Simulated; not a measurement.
# Tb2Te2, PBE: a self-consistent calculation at fixed positions

Program: an electronic-structure code (development build), plane waves with its own PAW datasets. The cell matches entry 1527629 of the Crystallography Open Database, at 0.988 times its volume per atom.

## Input

Lengths are in Å, energies in eV and positions fractional. Keys for the starting density, mixing and convergence are left out.

```yaml
crystal:
  lattice:
    - [3.05570077, 3.05570077, 6.11140154]
    - [-3.05570077, 3.05570077, 0.0]
    - [3.05570077, 3.05570077, 0.0]
  atoms:
    - { symbol: Tb, position: [0.0, 0.0, 0.0], spin: 6.0 }
    - { symbol: Tb, position: [0.5, 0.5, 0.0], spin: -6.0 }
    - { symbol: Te, position: [0.0, 0.5, 0.5], spin: 0.0 }
    - { symbol: Te, position: [0.5, 0.0, 0.5], spin: 0.0 }
kpoints:
  mp_grid: { grid: [3, 4, 5], shift: [0.5, 0.0, 0.0] }
magnetization:
  spin_polarized: true
scf:
  occupations: { method: fermi_dirac, width: 0.0605 }
hamiltonian:
  pseudopotentials: { kind: paw }
  xc: pbe
basis:
  ecutwfc: 420
```

## Result

- Free energy: -33853.1588 eV per cell, -8463.2897 eV per atom (its zero depends on the PAW datasets)
- Energy extrapolated to zero smearing: -33853.0934 eV per cell
- Valence electrons: 70
- k-points at the start of the run: 24
- Spin: collinear
- Total spin moment of the cell: about 0.0 μB

Electrons near each atom are the smooth valence density's integral over a sphere (radii in Å: Tb 1.40, Te 1.40). The spheres may overlap, only waves up to 11 Å⁻¹ are summed, and the values aren't ionic charges. The spin moments are the program's own, from other spheres that don't overlap.

| Atom | Electrons | Spin moment, μB |
|---|---|---|
| Tb 1 | 16.83 | 5.63 |
| Tb 2 | 16.83 | -5.63 |
| Te 3 | 14.33 | -0.01 |
| Te 4 | 14.33 | 0.01 |

Long-wave Fourier components of the smooth valence density, as its integral over the cell times exp(-iG·r), in electrons:

| h k l | d, Å | Re | Im |
|---|---|---|---|
| 0 0 1 | 3.528 | 4.43 | 0.00 |
| 1 1 0 | 3.528 | 4.44 | 0.00 |
| 1 -1 0 | 3.528 | 4.44 | 0.00 |
| 2 0 1 | 3.528 | 4.43 | 0.00 |
| 1 1 1 | 3.056 | 42.5 | 0.00 |
| 1 -1 1 | 3.056 | 42.5 | 0.00 |
| 2 0 0 | 3.056 | 42.6 | 0.00 |
| 0 2 0 | 2.161 | 30.2 | 0.00 |
| 1 1 -1 | 2.161 | 30.2 | 0.00 |
| 1 -1 -1 | 2.161 | 30.2 | 0.00 |
| 2 0 2 | 2.161 | 30.2 | 0.00 |
| 3 1 1 | 2.161 | 30.2 | 0.00 |
| 3 -1 1 | 2.161 | 30.2 | 0.00 |
| 0 2 1 | 1.843 | 3.17 | 0.00 |

This state isn't known to be the ground state. An open f shell has many self-consistent states, and a run often ends in a higher one.
